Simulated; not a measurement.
# Sr12O12, LDA +U: a self-consistent calculation at fixed positions

Program: an electronic-structure code (development build), plane waves with its own PAW datasets. The cell is a crystal's, with a point defect. It was generated, and needn't be a real material.

## Input

Lengths are in Å, energies in eV and positions fractional. Keys for the starting density, mixing and convergence are left out.

```yaml
crystal:
  lattice:
    - [0.0, 5.22996621, 5.22996621]
    - [5.22996621, 0.0, 5.22996621]
    - [7.84494932, 7.84494932, 0.0]
  atoms:
    - { symbol: Sr, position: [0.0, 0.0, 0.0] }
    - { symbol: Sr, position: [0.0, 0.0, 0.333333333] }
    - { symbol: Sr, position: [0.011699351, 0.011699351, 0.6588671] }
    - { symbol: Sr, position: [0.011699351, 0.488300649, 0.007799567] }
    - { symbol: Sr, position: [0.0, 0.5, 0.333333333] }
    - { symbol: Sr, position: [0.011699351, 0.488300649, 0.6588671] }
    - { symbol: Sr, position: [0.488300649, 0.011699351, 0.007799567] }
    - { symbol: Sr, position: [0.5, 0.0, 0.333333333] }
    - { symbol: Sr, position: [0.488300649, 0.011699351, 0.6588671] }
    - { symbol: Sr, position: [0.488300649, 0.488300649, 0.007799567] }
    - { symbol: Sr, position: [0.5, 0.5, 0.333333333] }
    - { symbol: Sr, position: [0.5, 0.5, 0.666666667] }
    - { symbol: O, position: [0.25, 0.25, 0.166666667] }
    - { symbol: O, position: [0.25, 0.25, 0.5] }
    - { symbol: O, position: [0.25, 0.25, 0.833333333] }
    - { symbol: O, position: [0.25, 0.75, 0.166666667] }
    - { symbol: O, position: [0.25, 0.75, 0.5] }
    - { symbol: O, position: [0.25, 0.75, 0.833333333] }
    - { symbol: O, position: [0.75, 0.25, 0.166666667] }
    - { symbol: O, position: [0.75, 0.25, 0.5] }
    - { symbol: O, position: [0.75, 0.25, 0.833333333] }
    - { symbol: O, position: [0.75, 0.75, 0.166666667] }
    - { symbol: O, position: [0.75, 0.75, 0.5] }
    - { symbol: O, position: [0.75, 0.75, 0.833333333], spin: -2.57 }
kpoints:
  mp_grid: { grid: [3, 3, 2], shift: [0.0, 0.0, 0.5] }
magnetization:
  spin_polarized: true
scf:
  occupations: { method: fermi_dirac }
  lower_state_search: "off"
hamiltonian:
  pseudopotentials: { kind: paw }
  xc: lda
  hubbard:
    projectors: all-electron-ortho-atomic
    sites: [{ species: O, l: p, u_eff: 5.48 }]
basis:
  ecutwfc: 420
total_charge: 1
```

## Result

- Free energy: -48023.2378 eV per cell, -2000.9682 eV per atom (its zero depends on the PAW datasets)
- Valence electrons: 191
- Spin: collinear
- Total spin moment of the cell: about -1.0 μB

Electrons near each atom are the smooth valence density's integral over a sphere (radii in Å: Sr 1.40, O 0.95). The spheres may overlap, only waves up to 11 Å⁻¹ are summed, and the values aren't ionic charges. The spin moments are the program's own, from other spheres that don't overlap.

| Atom | Electrons | Spin moment, μB |
|---|---|---|
| Sr 1 | 8.07 | 0.00 |
| Sr 2 | 8.07 | 0.00 |
| Sr 3 | 8.07 | 0.00 |
| Sr 4 | 8.07 | 0.00 |
| Sr 5 | 8.07 | 0.00 |
| Sr 6 | 8.07 | 0.00 |
| Sr 7 | 8.07 | 0.00 |
| Sr 8 | 8.07 | 0.00 |
| Sr 9 | 8.07 | 0.00 |
| Sr 10 | 8.07 | 0.00 |
| Sr 11 | 8.07 | 0.00 |
| Sr 12 | 8.07 | 0.00 |
| O 13 | 5.68 | -0.01 |
| O 14 | 5.68 | -0.01 |
| O 15 | 5.64 | 0.00 |
| O 16 | 5.64 | 0.00 |
| O 17 | 5.64 | 0.00 |
| O 18 | 5.64 | 0.00 |
| O 19 | 5.64 | 0.00 |
| O 20 | 5.64 | 0.00 |
| O 21 | 5.64 | 0.00 |
| O 22 | 5.64 | 0.00 |
| O 23 | 5.64 | 0.00 |
| O 24 | 5.40 | -0.90 |

Long-wave Fourier components of the smooth valence density, as its integral over the cell times exp(-iG·r), in electrons:

| h k l | d, Å | Re | Im |
|---|---|---|---|
| 0 0 1 | 9.059 | -1.24 | -2.15 |
| 1 1 1 | 6.405 | 1.49 | 2.58 |
| 0 1 1 | 6.039 | 1.41 | -0.81 |
| 1 0 1 | 6.039 | 1.41 | -0.81 |
| 0 1 0 | 6.039 | 0.00 | -3.70 |
| 1 0 0 | 6.039 | 0.00 | -3.70 |
| 1 1 2 | 5.230 | -1.66 | 2.88 |
| 1 1 0 | 5.230 | 0.30 | 0.00 |
| 0 0 2 | 4.529 | 1.76 | -3.05 |
| 1 0 2 | 4.394 | -0.48 | -0.28 |
| 0 1 2 | 4.394 | -0.48 | -0.28 |
| 0 1 -1 | 4.394 | -1.65 | -0.95 |
| 1 0 -1 | 4.394 | -1.65 | -0.95 |
| 1 1 -1 | 3.698 | -0.41 | 0.70 |

This state isn't known to be the ground state.
